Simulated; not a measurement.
# Li2CdBS4, r2SCAN: a self-consistent calculation at fixed positions

Program: an electronic-structure code (development build), plane waves with its own PAW datasets. The cell is a known structure type with other elements put in, at an estimated volume. It was generated, and needn't be a real material.

## Input

Lengths are in Å, energies in eV and positions fractional. Keys for the starting density, mixing and convergence are left out.

```yaml
crystal:
  lattice:
    - [-3.155672, 3.155672, 3.776619]
    - [3.155672, -3.155672, 3.776619]
    - [3.155672, 3.155672, -3.776619]
  atoms:
    - { symbol: Li, position: [0.75, 0.25, 0.5] }
    - { symbol: Li, position: [0.25, 0.75, 0.5] }
    - { symbol: Cd, position: [0.5, 0.5, 0.0] }
    - { symbol: B, position: [0.0, 0.0, 0.0] }
    - { symbol: S, position: [0.34781, 0.34781, 0.38182] }
    - { symbol: S, position: [0.65219, 0.03401, 0.0] }
    - { symbol: S, position: [0.96599, 0.96599, 0.61818] }
    - { symbol: S, position: [0.03401, 0.65219, 0.0] }
kpoints:
  mp_grid: { grid: [4, 4, 4], shift: [0.5, 0.5, 0.5] }
magnetization:
  spin_polarized: false
scf:
  occupations: { method: fermi_dirac }
  lower_state_search: "off"
hamiltonian:
  pseudopotentials: { kind: paw }
  xc: r2scan
basis:
  ecutwfc: 500
```

## Result

- Free energy: -12463.2514 eV per cell, -1557.9064 eV per atom (its zero depends on the PAW datasets)
- Energy extrapolated to zero smearing: -12463.1579 eV per cell
- Valence electrons: 53
- k-points at the start of the run: 11
- Spin: not polarised

Electrons near each atom are the smooth valence density's integral over a sphere (radii in Å: Li 1.40, Cd 1.40, B 1.15, S 1.32). The spheres may overlap, only waves up to 11 Å⁻¹ are summed, and the values aren't ionic charges.

| Atom | Electrons |
|---|---|
| Li 1 | 2.95 |
| Li 2 | 2.95 |
| Cd 3 | 18.36 |
| B 4 | 2.64 |
| S 5 | 5.28 |
| S 6 | 5.28 |
| S 7 | 5.28 |
| S 8 | 5.28 |

Long-wave Fourier components of the smooth valence density, as its integral over the cell times exp(-iG·r), in electrons:

| h k l | d, Å | Re | Im |
|---|---|---|---|
| 0 1 0 | 4.843 | -11.1 | 0.00 |
| 0 1 -1 | 4.843 | -11.1 | 0.00 |
| 1 0 0 | 4.843 | -11.1 | 0.00 |
| 1 0 -1 | 4.843 | -11.1 | 0.00 |
| 0 0 1 | 4.463 | 15.9 | 0.00 |
| 1 -1 0 | 4.463 | 15.9 | 0.00 |
| 1 1 -1 | 3.777 | 7.00 | 0.00 |
| 1 -1 1 | 3.156 | 10.5 | 0.00 |
| 1 -1 -1 | 3.156 | 10.5 | 0.00 |
| 0 2 -1 | 2.883 | 17.4 | -7.81 |
| 1 1 0 | 2.883 | 17.4 | 7.81 |
| 1 1 -2 | 2.883 | 17.4 | 7.81 |
| 2 0 -1 | 2.883 | 17.4 | -7.81 |
| 0 1 1 | 2.644 | -12.5 | 4.33 |

This state isn't known to be the ground state.
